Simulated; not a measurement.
# BaF6Cr, r2SCAN +U: a self-consistent calculation at fixed positions

Program: an electronic-structure code (development build), plane waves with its own PAW datasets. The cell is strained, with displaced atoms. It was generated, and needn't be a real material.

## Input

Lengths are in Å, energies in eV and positions fractional. Keys for the starting density, mixing and convergence are left out.

```yaml
crystal:
  lattice:
    - [3.705487, 2.201387, 2.432471]
    - [-3.558041, 2.129074, 2.269684]
    - [0.011098, -4.334515, 2.354682]
  atoms:
    - { symbol: Ba, position: [0.47483, 0.537943, 0.484984] }
    - { symbol: F, position: [0.26071, 0.916967, 0.265443] }
    - { symbol: F, position: [0.228717, 0.28241, 0.949785] }
    - { symbol: F, position: [0.906555, 0.273012, 0.261399] }
    - { symbol: F, position: [0.708334, 0.088528, 0.754395] }
    - { symbol: F, position: [0.129822, 0.702571, 0.737155] }
    - { symbol: F, position: [0.726227, 0.755718, 0.118435] }
    - { symbol: Cr, position: [0.995177, 0.05105, 0.02687] }
kpoints:
  mp_grid: { grid: [4, 4, 4], shift: [0.0, 0.5, 0.5] }
magnetization:
  spin_polarized: false
scf:
  occupations: { method: fermi_dirac }
  lower_state_search: "off"
hamiltonian:
  pseudopotentials: { kind: paw }
  xc: r2scan
  hubbard:
    projectors: all-electron-ortho-atomic
    sites: [{ species: Cr, l: d, u_eff: 5.02 }]
basis:
  ecutwfc: 500
```

## Result

- Free energy: -14207.4614 eV per cell, -1775.9327 eV per atom (its zero depends on the PAW datasets)
- Energy extrapolated to zero smearing: -14207.4613 eV per cell
- Valence electrons: 66
- k-points at the start of the run: 32
- Spin: not polarised

Electrons near each atom are the smooth valence density's integral over a sphere (radii in Å: Ba 1.40, F 0.96, Cr 1.40). The spheres may overlap, only waves up to 11 Å⁻¹ are summed, and the values aren't ionic charges.

| Atom | Electrons |
|---|---|
| Ba 1 | 7.36 |
| F 2 | 6.77 |
| F 3 | 6.85 |
| F 4 | 6.89 |
| F 5 | 6.76 |
| F 6 | 6.72 |
| F 7 | 6.74 |
| Cr 8 | 16.15 |

Eigenvalues of the Hubbard occupation matrices (for one spin):

- Cr 8 3d: 0.18 0.20 0.30 0.33 0.98

Long-wave Fourier components of the smooth valence density, as its integral over the cell times exp(-iG·r), in electrons:

| h k l | d, Å | Re | Im |
|---|---|---|---|
| 1 0 0 | 4.829 | 12.7 | -1.97 |
| 0 0 1 | 4.783 | 14.4 | -4.73 |
| 0 1 0 | 4.601 | 11.9 | -2.11 |
| 1 0 -1 | 3.753 | 12.5 | 3.10 |
| 0 1 -1 | 3.688 | 12.9 | -3.07 |
| 1 -1 0 | 3.628 | 8.08 | 9.15 |
| 1 0 1 | 3.128 | 13.8 | -1.72 |
| 1 1 0 | 3.097 | 10.5 | -2.99 |
| 0 1 1 | 3.038 | 10.8 | -7.64 |
| 1 1 -1 | 2.949 | 16.2 | -1.73 |
| 1 -1 1 | 2.913 | 13.6 | -1.38 |
| 1 -1 -1 | 2.869 | 15.8 | 10.7 |
| 2 0 0 | 2.414 | -6.78 | -3.73 |
| 0 0 2 | 2.392 | -5.32 | -3.08 |

This state isn't known to be the ground state.
